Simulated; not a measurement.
# Sn2Mo, HSE06: a self-consistent calculation at fixed positions

Program: an electronic-structure code (development build), plane waves with its own PAW datasets. The cell is a known structure type with other elements put in, at an estimated volume. It was generated, and needn't be a real material.

## Input

Lengths are in Å, energies in eV and positions fractional. Keys for the starting density, mixing and convergence are left out.

```yaml
crystal:
  lattice:
    - [0.0, 3.63516, 0.0]
    - [3.63516, 0.0, 0.0]
    - [1.81758, 1.81758, -4.484824]
  atoms:
    - { symbol: Sn, position: [0.3333, 0.3333, 0.3334] }
    - { symbol: Sn, position: [0.6667, 0.6667, 0.6666] }
    - { symbol: Mo, position: [0.0, 0.0, 0.0] }
kpoints:
  mp_grid: { grid: [3, 3, 2], shift: [0, 0, 0] }
magnetization:
  spin_polarized: false
scf:
  occupations: { method: fermi_dirac, width: 0.034 }
hamiltonian:
  pseudopotentials: { kind: paw }
  xc: hse06
basis:
  ecutwfc: 420
```

## Result

The hybrid ran on the mesh above. Its free energy and density were then corrected to a 5×5×4 mesh, by adding the change that a PBE run showed between the two meshes.

- Free energy: -17014.2169 eV per cell, -5671.4056 eV per atom (its zero depends on the PAW datasets)
- Valence electrons: 42
- k-points at the start of the run: 8
- Spin: not polarised

Electrons near each atom are the smooth valence density's integral over a sphere (radii in Å: Sn 1.40, Mo 1.40). The spheres may overlap, only waves up to 11 Å⁻¹ are summed, and the values aren't ionic charges.

| Atom | Electrons |
|---|---|
| Sn 1 | 12.38 |
| Sn 2 | 12.38 |
| Mo 3 | 12.49 |

Long-wave Fourier components of the smooth valence density, as the integral over the cell of the density times exp(-iG·r), in electrons:

| h k l | d, Å | Re | Im |
|---|---|---|---|
| 0 0 1 | 4.485 | -0.11 | 0.00 |
| 0 1 0 | 3.369 | -0.31 | 0.00 |
| 0 1 1 | 3.369 | -0.31 | 0.00 |
| 1 0 0 | 3.369 | -0.31 | 0.00 |
| 1 0 1 | 3.369 | -0.31 | 0.00 |
| 1 1 1 | 2.570 | 20.4 | 0.00 |
| 1 -1 0 | 2.570 | 20.4 | 0.00 |
| 0 1 2 | 2.309 | 17.9 | 0.00 |
| 0 1 -1 | 2.309 | 17.9 | 0.00 |
| 1 0 2 | 2.309 | 17.9 | 0.00 |
| 1 0 -1 | 2.309 | 17.9 | 0.00 |
| 0 0 2 | 2.242 | -0.95 | 0.00 |
| 1 1 0 | 2.230 | -0.86 | 0.00 |
| 1 1 2 | 2.230 | -0.85 | 0.00 |

This state isn't known to be the ground state.
